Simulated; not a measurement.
# La2O12Ba4Ru2, a composed functional: a self-consistent calculation at fixed positions

Program: an electronic-structure code (development build), plane waves with its own PAW datasets. The cell is strained, with displaced atoms. It was generated, and needn't be a real material.

## Input

Lengths are in Å, energies in eV and positions fractional. Keys for the starting density, mixing and convergence are left out.

```yaml
crystal:
  lattice:
    - [2.923038, 3.056809, 4.26908]
    - [3.016409, -9.12849, 4.208026]
    - [5.871698, -0.043391, 0.048803]
  atoms:
    - { symbol: La, position: [0.747919, 0.248589, 0.00871] }
    - { symbol: La, position: [0.235591, 0.7505, 0.010991] }
    - { symbol: O, position: [0.583993, 0.371976, 0.299944] }
    - { symbol: O, position: [0.080343, 0.868737, 0.301759] }
    - { symbol: O, position: [0.91485, 0.135368, 0.702501] }
    - { symbol: O, position: [0.416067, 0.626232, 0.703359] }
    - { symbol: O, position: [0.927869, 0.124509, 0.224126] }
    - { symbol: O, position: [0.414351, 0.625955, 0.232151] }
    - { symbol: O, position: [0.581864, 0.379332, 0.749078] }
    - { symbol: O, position: [0.06893, 0.874415, 0.76851] }
    - { symbol: Ba, position: [0.117183, 0.363971, 0.261705] }
    - { symbol: Ba, position: [0.614091, 0.870732, 0.262267] }
    - { symbol: Ba, position: [0.382222, 0.128348, 0.745939] }
    - { symbol: Ba, position: [0.873789, 0.635519, 0.731866] }
    - { symbol: Ru, position: [0.99099, 0.002369, 0.501923] }
    - { symbol: Ru, position: [0.499033, 0.502101, 0.491555] }
    - { symbol: O, position: [0.34979, 0.101177, 0.274643] }
    - { symbol: O, position: [0.870631, 0.596128, 0.288308] }
    - { symbol: O, position: [0.144207, 0.412682, 0.720034] }
    - { symbol: O, position: [0.648391, 0.906869, 0.714929] }
kpoints:
  mp_grid: { grid: [4, 2, 4], shift: [0.5, 0.5, 0.5] }
magnetization:
  spin_polarized: false
scf:
  occupations: { method: methfessel_paxton, width: 0.0178 }
  lower_state_search: "off"
hamiltonian:
  pseudopotentials: { kind: paw }
  xc:
    exchange: { pbe: { weight: 1.0, kappa: 0.921, mu: 0.1575 } }
    correlation: lda
basis:
  ecutwfc: 420
```

## Result

- Free energy: -54947.0720 eV per cell, -2747.3536 eV per atom (its zero depends on the PAW datasets)
- Energy extrapolated to zero smearing: -54947.0717 eV per cell
- Valence electrons: 166
- k-points at the start of the run: 16
- Spin: not polarised

Electrons near each atom are the smooth valence density's integral over a sphere (radii in Å: La 1.40, O 0.95, Ba 1.40, Ru 1.40). The spheres may overlap, only waves up to 11 Å⁻¹ are summed, and the values aren't ionic charges.

| Atom | Electrons |
|---|---|
| La 1 | 8.58 |
| La 2 | 8.63 |
| O 3 | 5.72 |
| O 4 | 5.72 |
| O 5 | 5.70 |
| O 6 | 5.69 |
| O 7 | 5.74 |
| O 8 | 5.72 |
| O 9 | 5.70 |
| O 10 | 5.71 |
| Ba 11 | 7.39 |
| Ba 12 | 7.38 |
| Ba 13 | 7.39 |
| Ba 14 | 7.40 |
| Ru 15 | 15.91 |
| Ru 16 | 15.91 |
| O 17 | 5.71 |
| O 18 | 5.72 |
| O 19 | 5.71 |
| O 20 | 5.73 |

Long-wave Fourier components of the smooth valence density, as the integral over the cell of the density times exp(-iG·r), in electrons:

| h k l | d, Å | Re | Im |
|---|---|---|---|
| 0 1 0 | 9.827 | 0.01 | 0.06 |
| 1 0 0 | 5.142 | 1.46 | 0.58 |
| 0 1 1 | 5.069 | 1.04 | -0.03 |
| 1 0 1 | 5.043 | -1.15 | -1.55 |
| 1 -1 0 | 4.973 | 21.1 | 0.58 |
| 0 2 0 | 4.913 | 15.6 | -1.27 |
| 1 1 1 | 4.848 | -18.1 | -1.13 |
| 0 0 1 | 4.798 | -21.7 | -1.25 |
| 0 2 1 | 4.260 | -35.8 | 0.99 |
| 1 1 0 | 4.229 | 35.0 | 1.73 |
| 1 -1 1 | 4.196 | -35.2 | -0.04 |
| 1 -2 0 | 3.960 | -0.23 | 0.61 |
| 1 2 1 | 3.878 | -0.03 | 1.04 |
| 0 1 -1 | 3.816 | 1.49 | -0.75 |

This state isn't known to be the ground state.
